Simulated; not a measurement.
# TiNaS2, PBE: a self-consistent calculation at fixed positions

Program: an electronic-structure code (development build), plane waves with its own PAW datasets. The cell matches entry 1538532 of the Crystallography Open Database, at 0.973 times its volume per atom.

## Input

Lengths are in Å, energies in eV and positions fractional. Keys for the starting density, mixing and convergence are left out.

```yaml
crystal:
  lattice:
    - [1.718573, 2.976653, 0.0]
    - [-1.718573, 2.976653, 0.0]
    - [-1.718573, 0.992214, 6.797007]
  atoms:
    - { symbol: Ti, position: [0.0, 0.0, 0.0] }
    - { symbol: Na, position: [0.5, 0.0, 0.5] }
    - { symbol: S, position: [0.274, 0.452, 0.822] }
    - { symbol: S, position: [0.726, 0.548, 0.178] }
kpoints:
  mp_grid: { grid: [6, 6, 3], shift: [0.0, 0.0, 0.0] }
magnetization:
  spin_polarized: false
scf:
  occupations: { method: fermi_dirac }
  lower_state_search: "off"
hamiltonian:
  pseudopotentials: { kind: paw }
  xc: pbe
basis:
  ecutwfc: 420
```

## Result

- Free energy: -5794.7923 eV per cell, -1448.6981 eV per atom (its zero depends on the PAW datasets)
- Energy extrapolated to zero smearing: -5794.7491 eV per cell
- Valence electrons: 33
- k-points at the start of the run: 34
- Spin: not polarised

Electrons near each atom are the smooth valence density's integral over a sphere (radii in Å: Ti 1.40, Na 1.40, S 1.32). The spheres may overlap, only waves up to 11 Å⁻¹ are summed, and the values aren't ionic charges.

| Atom | Electrons |
|---|---|
| Ti 1 | 11.56 |
| Na 2 | 8.26 |
| S 3 | 5.63 |
| S 4 | 5.63 |

Long-wave Fourier components of the smooth valence density, as its integral over the cell times exp(-iG·r), in electrons:

| h k l | d, Å | Re | Im |
|---|---|---|---|
| 0 0 1 | 6.797 | 6.95 | 0.00 |
| 0 0 2 | 3.398 | 10.8 | 0.00 |
| 0 1 1 | 2.945 | -0.17 | 0.00 |
| 1 0 0 | 2.945 | -0.17 | 0.00 |
| 1 1 0 | 2.945 | -0.17 | 0.00 |
| 0 1 0 | 2.857 | 8.84 | 0.00 |
| 1 0 -1 | 2.857 | 8.84 | 0.00 |
| 1 1 1 | 2.857 | 8.84 | 0.00 |
| 0 1 2 | 2.571 | 15.8 | 0.00 |
| 1 0 1 | 2.571 | 15.8 | 0.00 |
| 1 1 -1 | 2.571 | 15.8 | 0.00 |
| 0 1 -1 | 2.404 | -2.26 | 0.00 |
| 1 0 -2 | 2.404 | -2.26 | 0.00 |
| 1 1 2 | 2.404 | -2.26 | 0.00 |

This state isn't known to be the ground state.
